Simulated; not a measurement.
# NiBaTb2O5, PBE: a self-consistent calculation at fixed positions

Program: an electronic-structure code (development build), plane waves with its own PAW datasets. The cell is disordered. It was generated, and needn't be a real material.

## Input

Lengths are in Å, energies in eV and positions fractional. Keys for the starting density, mixing and convergence are left out.

```yaml
crystal:
  lattice:
    - [5.465483, 0.269941, 0.377727]
    - [0.19295, 5.389529, -0.106176]
    - [1.494291, -0.160444, 4.615532]
  atoms:
    - { symbol: Ni, position: [0.571214, 0.488727, 0.318857] }
    - { symbol: Ba, position: [0.504108, 0.238681, 0.832752] }
    - { symbol: Tb, position: [0.04099, 0.498339, 0.449169] }
    - { symbol: Tb, position: [0.793229, 0.918452, 0.188699] }
    - { symbol: O, position: [0.072719, 0.890881, 0.671547] }
    - { symbol: O, position: [0.922137, 0.321625, 0.062567] }
    - { symbol: O, position: [0.264123, 0.878516, 0.317586] }
    - { symbol: O, position: [0.097064, 0.178895, 0.740055] }
    - { symbol: O, position: [0.420528, 0.697576, 0.010238] }
kpoints:
  mp_grid: { grid: [4, 4, 4], shift: [0.5, 0.5, 0.5] }
magnetization:
  spin_polarized: false
scf:
  occupations: { method: fermi_dirac }
  lower_state_search: "off"
hamiltonian:
  pseudopotentials: { kind: paw }
  xc: pbe
basis:
  ecutwfc: 420
```

## Result

- Free energy: -34496.0757 eV per cell, -3832.8973 eV per atom (its zero depends on the PAW datasets)
- Energy extrapolated to zero smearing: -34495.2836 eV per cell
- Valence electrons: 96
- k-points at the start of the run: 32
- Spin: not polarised

Electrons near each atom are the smooth valence density's integral over a sphere (radii in Å: Ni 1.38, Ba 1.40, Tb 1.40, O 0.95). The spheres may overlap, only waves up to 11 Å⁻¹ are summed, and the values aren't ionic charges.

| Atom | Electrons |
|---|---|
| Ni 1 | 17.80 |
| Ba 2 | 7.56 |
| Tb 3 | 17.06 |
| Tb 4 | 16.98 |
| O 5 | 5.62 |
| O 6 | 5.64 |
| O 7 | 5.55 |
| O 8 | 5.64 |
| O 9 | 5.54 |

Long-wave Fourier components of the smooth valence density, as its integral over the cell times exp(-iG·r), in electrons:

| h k l | d, Å | Re | Im |
|---|---|---|---|
| 0 1 0 | 5.359 | -11.7 | 2.17 |
| 1 0 0 | 5.066 | 6.58 | 7.23 |
| 0 0 1 | 4.495 | -7.08 | -24.8 |
| 1 0 1 | 4.246 | 7.55 | 16.1 |
| 1 1 0 | 3.894 | 8.28 | 0.23 |
| 0 1 -1 | 3.583 | 4.38 | -11.4 |
| 1 -1 0 | 3.501 | 6.79 | 3.38 |
| 1 1 1 | 3.354 | 7.53 | -5.50 |
| 0 1 1 | 3.320 | 26.9 | 8.98 |
| 1 -1 1 | 3.303 | 11.6 | 5.83 |
| 1 0 -1 | 2.869 | -23.2 | -0.83 |
| 0 2 0 | 2.679 | 18.8 | 16.3 |
| 2 0 1 | 2.679 | -6.49 | 25.9 |
| 1 1 -1 | 2.654 | 1.78 | 4.28 |

This state isn't known to be the ground state.
